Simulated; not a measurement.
# K2Sn2Sb2, PBE: a self-consistent calculation at fixed positions

Program: an electronic-structure code (development build), plane waves with its own PAW datasets. The cell is strained, with displaced atoms. It was generated, and needn't be a real material.

## Input

Lengths are in Å, energies in eV and positions fractional. Keys for the starting density, mixing and convergence are left out.

```yaml
crystal:
  lattice:
    - [2.187334, 3.754831, 0.027879]
    - [-2.180441, 3.750852, -0.012947]
    - [0.123333, 0.026044, 13.315567]
  atoms:
    - { symbol: K, position: [0.311278, 0.442911, 0.700226] }
    - { symbol: K, position: [0.682782, 0.621239, 0.202654] }
    - { symbol: Sn, position: [0.982707, 0.992268, 0.027632] }
    - { symbol: Sn, position: [0.947804, 0.958223, 0.49922] }
    - { symbol: Sb, position: [0.339149, 0.356081, 0.398372] }
    - { symbol: Sb, position: [0.610668, 0.736963, 0.883399] }
kpoints:
  mp_grid: { grid: [5, 5, 2], shift: [0.5, 0.5, 0.0] }
magnetization:
  spin_polarized: false
scf:
  occupations: { method: fermi_dirac }
  lower_state_search: "off"
hamiltonian:
  pseudopotentials: { kind: paw }
  xc: pbe
basis:
  ecutwfc: 420
```

## Result

- Free energy: -28093.7524 eV per cell, -4682.2921 eV per atom (its zero depends on the PAW datasets)
- Energy extrapolated to zero smearing: -28093.7301 eV per cell
- Valence electrons: 76
- k-points at the start of the run: 26
- Spin: not polarised

Electrons near each atom are the smooth valence density's integral over a sphere (radii in Å: K 1.40, Sn 1.40, Sb 1.40). The spheres may overlap, only waves up to 11 Å⁻¹ are summed, and the values aren't ionic charges.

| Atom | Electrons |
|---|---|
| K 1 | 7.85 |
| K 2 | 7.85 |
| Sn 3 | 12.11 |
| Sn 4 | 12.30 |
| Sb 5 | 13.22 |
| Sb 6 | 13.01 |

Long-wave Fourier components of the smooth valence density, as its integral over the cell times exp(-iG·r), in electrons:

| h k l | d, Å | Re | Im |
|---|---|---|---|
| 0 0 1 | 13.314 | -1.19 | -1.38 |
| 0 0 2 | 6.657 | 16.5 | 13.1 |
| 0 0 3 | 4.438 | -4.03 | -6.56 |
| 1 0 0 | 3.778 | 0.46 | 1.86 |
| 0 1 0 | 3.772 | 1.72 | 7.11 |
| 1 1 0 | 3.753 | 6.18 | 8.55 |
| 1 0 1 | 3.651 | -0.42 | 9.71 |
| 0 1 -1 | 3.643 | 10.8 | 13.5 |
| 1 0 -1 | 3.617 | -2.07 | 16.5 |
| 1 1 1 | 3.616 | -0.14 | -22.6 |
| 0 1 1 | 3.616 | -0.75 | 14.3 |
| 1 1 -1 | 3.608 | -1.71 | -19.6 |
| 0 0 4 | 3.328 | 1.86 | 12.0 |
| 1 0 2 | 3.311 | 19.8 | -10.8 |

This state isn't known to be the ground state.
